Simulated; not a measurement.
# Nb4Ni4Ge4, PBE: a self-consistent calculation at fixed positions

Program: an electronic-structure code (development build), plane waves with its own PAW datasets. The cell is strained, with displaced atoms. It was generated, and needn't be a real material.

## Input

Lengths are in Å, energies in eV and positions fractional. Keys for the starting density, mixing and convergence are left out.

```yaml
crystal:
  lattice:
    - [6.139867, -0.062229, 0.008673]
    - [-0.037159, 3.789519, -0.002651]
    - [0.009919, -0.005077, 7.319652]
  atoms:
    - { symbol: Nb, position: [0.997918, 0.256636, 0.667286] }
    - { symbol: Nb, position: [0.469839, 0.755362, 0.162566] }
    - { symbol: Nb, position: [0.5192, 0.218791, 0.826177] }
    - { symbol: Nb, position: [0.961533, 0.708419, 0.326948] }
    - { symbol: Ni, position: [0.181372, 0.279411, 0.100807] }
    - { symbol: Ni, position: [0.341665, 0.738321, 0.56536] }
    - { symbol: Ni, position: [0.649089, 0.252568, 0.409011] }
    - { symbol: Ni, position: [0.834972, 0.751919, 0.937241] }
    - { symbol: Ge, position: [0.283725, 0.248974, 0.380188] }
    - { symbol: Ge, position: [0.259946, 0.759367, 0.873815] }
    - { symbol: Ge, position: [0.802242, 0.261268, 0.090732] }
    - { symbol: Ge, position: [0.729202, 0.758919, 0.595989] }
kpoints:
  mp_grid: { grid: [3, 5, 3], shift: [0.5, 0.0, 0.5] }
magnetization:
  spin_polarized: false
scf:
  occupations: { method: fermi_dirac }
  lower_state_search: "off"
hamiltonian:
  pseudopotentials: { kind: paw }
  xc: pbe
basis:
  ecutwfc: 420
```

## Result

- Free energy: -58751.7704 eV per cell, -4895.9809 eV per atom (its zero depends on the PAW datasets)
- Energy extrapolated to zero smearing: -58751.6442 eV per cell
- Valence electrons: 180
- k-points at the start of the run: 23
- Spin: not polarised

Electrons near each atom are the smooth valence density's integral over a sphere (radii in Å: Nb 1.40, Ni 1.38, Ge 1.40). The spheres may overlap, only waves up to 11 Å⁻¹ are summed, and the values aren't ionic charges.

| Atom | Electrons |
|---|---|
| Nb 1 | 11.31 |
| Nb 2 | 11.43 |
| Nb 3 | 11.46 |
| Nb 4 | 11.44 |
| Ni 5 | 18.19 |
| Ni 6 | 18.01 |
| Ni 7 | 18.07 |
| Ni 8 | 18.08 |
| Ge 9 | 13.77 |
| Ge 10 | 13.62 |
| Ge 11 | 13.73 |
| Ge 12 | 13.68 |

Long-wave Fourier components of the smooth valence density, as the integral over the cell of the density times exp(-iG·r), in electrons:

| h k l | d, Å | Re | Im |
|---|---|---|---|
| 0 0 1 | 7.320 | -0.37 | -5.05 |
| 1 0 0 | 6.139 | -4.59 | 0.20 |
| 1 0 1 | 4.710 | 13.4 | -0.50 |
| 1 0 -1 | 4.697 | 18.0 | 2.11 |
| 0 1 0 | 3.789 | -3.98 | 0.07 |
| 0 0 2 | 3.660 | 22.7 | -0.25 |
| 0 1 -1 | 3.367 | 27.3 | -5.76 |
| 0 1 1 | 3.363 | -26.4 | 4.42 |
| 1 -1 0 | 3.253 | -3.36 | 3.56 |
| 1 1 0 | 3.196 | -5.68 | 0.61 |
| 1 0 2 | 3.147 | -6.61 | 0.52 |
| 1 0 -2 | 3.140 | 3.84 | 14.4 |
| 2 0 0 | 3.070 | -35.1 | 14.2 |
| 1 -1 1 | 2.976 | 5.84 | -2.39 |

This state isn't known to be the ground state. Spin polarisation was switched off, and a magnetic state may lie much lower.
